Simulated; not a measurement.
# NaI, a composed functional: a self-consistent calculation at fixed positions

Program: an electronic-structure code (development build), plane waves with its own PAW datasets. The cell is a known structure type with other elements put in, then strained and with its atoms displaced. It was generated, and needn't be a real material.

## Input

Lengths are in Å, energies in eV and positions fractional. Keys for the starting density, mixing and convergence are left out.

```yaml
crystal:
  lattice:
    - [-0.011827, 3.11698, 3.101613]
    - [3.096003, 0.004323, 3.085462]
    - [3.056891, 3.061718, 0.043435]
  atoms:
    - { symbol: Na, position: [0.999409, 0.01489, 0.993458] }
    - { symbol: I, position: [0.510754, 0.51817, 0.479664] }
kpoints:
  mp_grid: { grid: [5, 5, 5], shift: [0.5, 0.5, 0.0] }
magnetization:
  spin_polarized: false
scf:
  occupations: { method: fermi_dirac }
  lower_state_search: "off"
hamiltonian:
  pseudopotentials: { kind: paw }
  xc: { exchange: r2scan, correlation: pbesol }
basis:
  ecutwfc: 500
```

## Result

- Free energy: -9031.2773 eV per cell, -4515.6386 eV per atom (its zero depends on the PAW datasets)
- Energy extrapolated to zero smearing: -9031.2773 eV per cell
- Valence electrons: 26
- k-points at the start of the run: 63
- Spin: not polarised

Electrons near each atom are the smooth valence density's integral over a sphere (radii in Å: Na 1.40, I 1.40). The spheres may overlap, only waves up to 11 Å⁻¹ are summed, and the values aren't ionic charges.

| Atom | Electrons |
|---|---|
| Na 1 | 8.26 |
| I 2 | 15.20 |

Long-wave Fourier components of the smooth valence density, as its integral over the cell times exp(-iG·r), in electrons:

| h k l | d, Å | Re | Im |
|---|---|---|---|
| 1 0 0 | 3.589 | -4.57 | 0.82 |
| 1 1 1 | 3.571 | -4.56 | 0.28 |
| 0 1 0 | 3.564 | -4.51 | 0.66 |
| 0 0 1 | 3.504 | -4.36 | -1.18 |
| 1 0 1 | 3.086 | 17.1 | 0.93 |
| 0 1 1 | 3.082 | 17.1 | -0.21 |
| 1 1 0 | 3.071 | 16.9 | -2.47 |
| 1 -1 0 | 2.199 | 12.9 | 0.89 |
| 2 1 1 | 2.199 | 12.9 | -1.14 |
| 1 2 1 | 2.186 | 12.7 | -2.01 |
| 1 0 -1 | 2.166 | 12.6 | -1.59 |
| 1 1 2 | 2.163 | 12.7 | 0.48 |
| 0 1 -1 | 2.156 | 12.5 | -2.45 |
| 2 0 1 | 1.877 | -0.80 | 0.29 |

This state isn't known to be the ground state.
